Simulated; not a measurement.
# Ti6C4In2, a composed functional: a self-consistent calculation at fixed positions

Program: an electronic-structure code (development build), plane waves with its own PAW datasets. The cell is a known structure type with other elements put in, then strained and with its atoms displaced. It was generated, and needn't be a real material.

## Input

Lengths are in Å, energies in eV and positions fractional. Keys for the starting density, mixing and convergence are left out.

```yaml
crystal:
  lattice:
    - [1.696608, 2.879156, 0.01024]
    - [-1.707725, 2.885575, -0.021803]
    - [0.195367, -0.040701, 20.151975]
  atoms:
    - { symbol: Ti, position: [0.010427, 0.992677, 0.001535] }
    - { symbol: Ti, position: [0.996881, 0.995552, 0.500376] }
    - { symbol: C, position: [0.331573, 0.341768, 0.568717] }
    - { symbol: C, position: [0.667815, 0.681385, 0.070517] }
    - { symbol: C, position: [0.346461, 0.320492, 0.930349] }
    - { symbol: C, position: [0.67321, 0.657709, 0.428657] }
    - { symbol: Ti, position: [0.327316, 0.33807, 0.129601] }
    - { symbol: Ti, position: [0.655686, 0.667705, 0.630569] }
    - { symbol: Ti, position: [0.340611, 0.340648, 0.370652] }
    - { symbol: Ti, position: [0.676918, 0.673175, 0.871137] }
    - { symbol: In, position: [0.001949, 0.002809, 0.250449] }
    - { symbol: In, position: [8.5e-05, 0.99053, 0.747872] }
kpoints:
  mp_grid: { grid: [6, 6, 1], shift: [0.5, 0.0, 0.5] }
magnetization:
  spin_polarized: false
scf:
  occupations: { method: fermi_dirac, width: 0.0264 }
  lower_state_search: "off"
hamiltonian:
  pseudopotentials: { kind: paw }
  xc: { exchange: r2scan, correlation: pbe }
basis:
  ecutwfc: 500
```

## Result

- Free energy: -27261.1898 eV per cell, -2271.7658 eV per atom (its zero depends on the PAW datasets)
- Energy extrapolated to zero smearing: -27261.1819 eV per cell
- Valence electrons: 114
- k-points at the start of the run: 18
- Spin: not polarised

Electrons near each atom are the smooth valence density's integral over a sphere (radii in Å: Ti 1.40, C 1.06, In 1.40). The spheres may overlap, only waves up to 11 Å⁻¹ are summed, and the values aren't ionic charges.

| Atom | Electrons |
|---|---|
| Ti 1 | 10.66 |
| Ti 2 | 10.65 |
| C 3 | 3.64 |
| C 4 | 3.66 |
| C 5 | 3.65 |
| C 6 | 3.66 |
| Ti 7 | 10.69 |
| Ti 8 | 10.67 |
| Ti 9 | 10.71 |
| Ti 10 | 10.67 |
| In 11 | 11.47 |
| In 12 | 11.47 |

Long-wave Fourier components of the smooth valence density, as its integral over the cell times exp(-iG·r), in electrons:

| h k l | d, Å | Re | Im |
|---|---|---|---|
| 0 0 1 | 20.149 | -0.13 | -0.14 |
| 0 0 2 | 10.075 | 5.33 | -0.46 |
| 0 0 3 | 6.716 | 0.73 | -0.36 |
| 0 0 4 | 5.037 | -0.94 | 0.42 |
| 0 0 5 | 4.030 | -1.10 | -0.21 |
| 0 0 6 | 3.358 | -5.04 | -1.36 |
| 0 1 0 | 2.936 | 10.2 | 1.29 |
| 1 0 0 | 2.926 | 10.1 | -0.28 |
| 0 1 -1 | 2.913 | 15.3 | -0.26 |
| 1 0 1 | 2.902 | -13.7 | -0.47 |
| 0 1 1 | 2.897 | -14.0 | 0.73 |
| 1 0 -1 | 2.890 | 14.7 | -0.22 |
| 1 1 0 | 2.882 | 10.3 | 1.03 |
| 0 0 7 | 2.878 | 0.55 | 0.17 |

This state isn't known to be the ground state.
